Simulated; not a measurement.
# MgLaScB2Co3, PBE: a self-consistent calculation at fixed positions

Program: an electronic-structure code (development build), plane waves with its own PAW datasets. The cell is a stack of two films. It was generated, and needn't be a real material.

## Input

Lengths are in Å, energies in eV and positions fractional. Keys for the starting density, mixing and convergence are left out.

```yaml
crystal:
  lattice:
    - [3.536353, 0.002677, 0.000329]
    - [0.004026, 5.302545, -0.001443]
    - [0.00071, -0.00207, 7.608675]
  atoms:
    - { symbol: Mg, position: [0.418762, 0.622018, 0.236301] }
    - { symbol: La, position: [0.913383, 0.116473, 0.219838] }
    - { symbol: Sc, position: [0.294082, 0.148891, 0.565953] }
    - { symbol: B, position: [0.277519, 0.642465, 0.731699] }
    - { symbol: B, position: [0.2966, 0.160503, 0.884689] }
    - { symbol: Co, position: [0.783287, 0.913722, 0.800679] }
    - { symbol: Co, position: [0.783402, 0.660834, 0.57987] }
    - { symbol: Co, position: [0.777416, 0.394332, 0.785153] }
kpoints:
  mp_grid: { grid: [5, 4, 3], shift: [0.0, 0.5, 0.0] }
magnetization:
  spin_polarized: false
scf:
  occupations: { method: fermi_dirac }
  lower_state_search: "off"
hamiltonian:
  pseudopotentials: { kind: paw }
  xc: pbe
basis:
  ecutwfc: 420
```

## Result

- Free energy: -25997.2591 eV per cell, -3249.6574 eV per atom (its zero depends on the PAW datasets)
- Energy extrapolated to zero smearing: -25997.0958 eV per cell
- Valence electrons: 89
- k-points at the start of the run: 30
- Spin: not polarised

Electrons near each atom are the smooth valence density's integral over a sphere (radii in Å: Mg 1.40, La 1.40, Sc 1.40, B 1.15, Co 1.39). The spheres may overlap, only waves up to 11 Å⁻¹ are summed, and the values aren't ionic charges.

| Atom | Electrons |
|---|---|
| Mg 1 | 8.88 |
| La 2 | 8.34 |
| Sc 3 | 9.57 |
| B 4 | 2.63 |
| B 5 | 2.52 |
| Co 6 | 16.86 |
| Co 7 | 17.08 |
| Co 8 | 17.00 |

Long-wave Fourier components of the smooth valence density, as its integral over the cell times exp(-iG·r), in electrons:

| h k l | d, Å | Re | Im |
|---|---|---|---|
| 0 0 1 | 7.609 | -10.4 | 29.0 |
| 0 1 0 | 5.303 | -2.54 | 4.99 |
| 0 1 -1 | 4.351 | 5.88 | -5.79 |
| 0 1 1 | 4.349 | 4.45 | -6.84 |
| 0 0 2 | 3.804 | -25.7 | -5.04 |
| 1 0 0 | 3.536 | 2.91 | 28.7 |
| 1 0 1 | 3.207 | -26.6 | 8.11 |
| 1 0 -1 | 3.207 | 27.6 | -6.79 |
| 0 1 -2 | 3.092 | -3.58 | -5.01 |
| 0 1 2 | 3.090 | 8.21 | 6.44 |
| 1 1 0 | 2.944 | -5.32 | -7.82 |
| 1 -1 0 | 2.940 | 15.1 | -2.52 |
| 1 1 -1 | 2.746 | 15.4 | 21.4 |
| 1 1 1 | 2.746 | 14.8 | -9.16 |

This state isn't known to be the ground state.
